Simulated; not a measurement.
# NaBiIn2F6, PBE: a self-consistent calculation at fixed positions

Program: an electronic-structure code (development build), plane waves with its own PAW datasets. The cell is a known structure type with other elements put in, then strained and with its atoms displaced. It was generated, and needn't be a real material.

## Input

Lengths are in Å, energies in eV and positions fractional. Keys for the starting density, mixing and convergence are left out.

```yaml
crystal:
  lattice:
    - [0.005613, 4.50449, 4.465347]
    - [4.599738, 0.005034, 4.465925]
    - [4.546041, 4.451371, 0.058731]
  atoms:
    - { symbol: Na, position: [0.985397, 0.026655, 0.984117] }
    - { symbol: Bi, position: [0.493647, 0.517791, 0.496462] }
    - { symbol: In, position: [0.253807, 0.254481, 0.237225] }
    - { symbol: In, position: [0.741075, 0.739592, 0.75872] }
    - { symbol: F, position: [0.749048, 0.24729, 0.244882] }
    - { symbol: F, position: [0.264444, 0.74734, 0.232308] }
    - { symbol: F, position: [0.26319, 0.736977, 0.731889] }
    - { symbol: F, position: [0.776369, 0.227526, 0.761506] }
    - { symbol: F, position: [0.25423, 0.230274, 0.747949] }
    - { symbol: F, position: [0.739345, 0.784594, 0.2316] }
kpoints:
  mp_grid: { grid: [4, 4, 4], shift: [0.5, 0.5, 0.5] }
magnetization:
  spin_polarized: false
scf:
  occupations: { method: fermi_dirac }
  lower_state_search: "off"
hamiltonian:
  pseudopotentials: { kind: paw }
  xc: pbe
basis:
  ecutwfc: 420
```

## Result

- Free energy: -29932.8068 eV per cell, -2993.2807 eV per atom (its zero depends on the PAW datasets)
- Energy extrapolated to zero smearing: -29932.8068 eV per cell
- Valence electrons: 92
- k-points at the start of the run: 32
- Spin: not polarised

Electrons near each atom are the smooth valence density's integral over a sphere (radii in Å: Na 1.40, Bi 1.40, In 1.40, F 0.96). The spheres may overlap, only waves up to 11 Å⁻¹ are summed, and the values aren't ionic charges.

| Atom | Electrons |
|---|---|
| Na 1 | 8.80 |
| Bi 2 | 12.65 |
| In 3 | 11.16 |
| In 4 | 11.16 |
| F 5 | 6.66 |
| F 6 | 6.67 |
| F 7 | 6.71 |
| F 8 | 6.68 |
| F 9 | 6.67 |
| F 10 | 6.67 |

Long-wave Fourier components of the smooth valence density, as its integral over the cell times exp(-iG·r), in electrons:

| h k l | d, Å | Re | Im |
|---|---|---|---|
| 1 1 1 | 5.215 | -1.70 | 0.71 |
| 1 0 0 | 5.206 | -5.11 | 0.32 |
| 0 1 0 | 5.205 | -1.94 | -0.27 |
| 0 0 1 | 5.124 | -0.81 | 0.57 |
| 0 1 1 | 4.570 | 11.6 | -2.15 |
| 1 0 1 | 4.475 | 11.5 | 4.42 |
| 1 1 0 | 4.436 | 11.6 | -2.15 |
| 1 -1 0 | 3.215 | 19.5 | 7.05 |
| 1 2 1 | 3.204 | 19.9 | -2.11 |
| 1 1 2 | 3.180 | 19.7 | 1.09 |
| 2 1 1 | 3.171 | 19.6 | 3.34 |
| 1 0 -1 | 3.162 | 19.3 | 0.20 |
| 0 1 -1 | 3.130 | 19.3 | -2.50 |
| 0 2 1 | 2.758 | 4.05 | 0.07 |

This state isn't known to be the ground state.
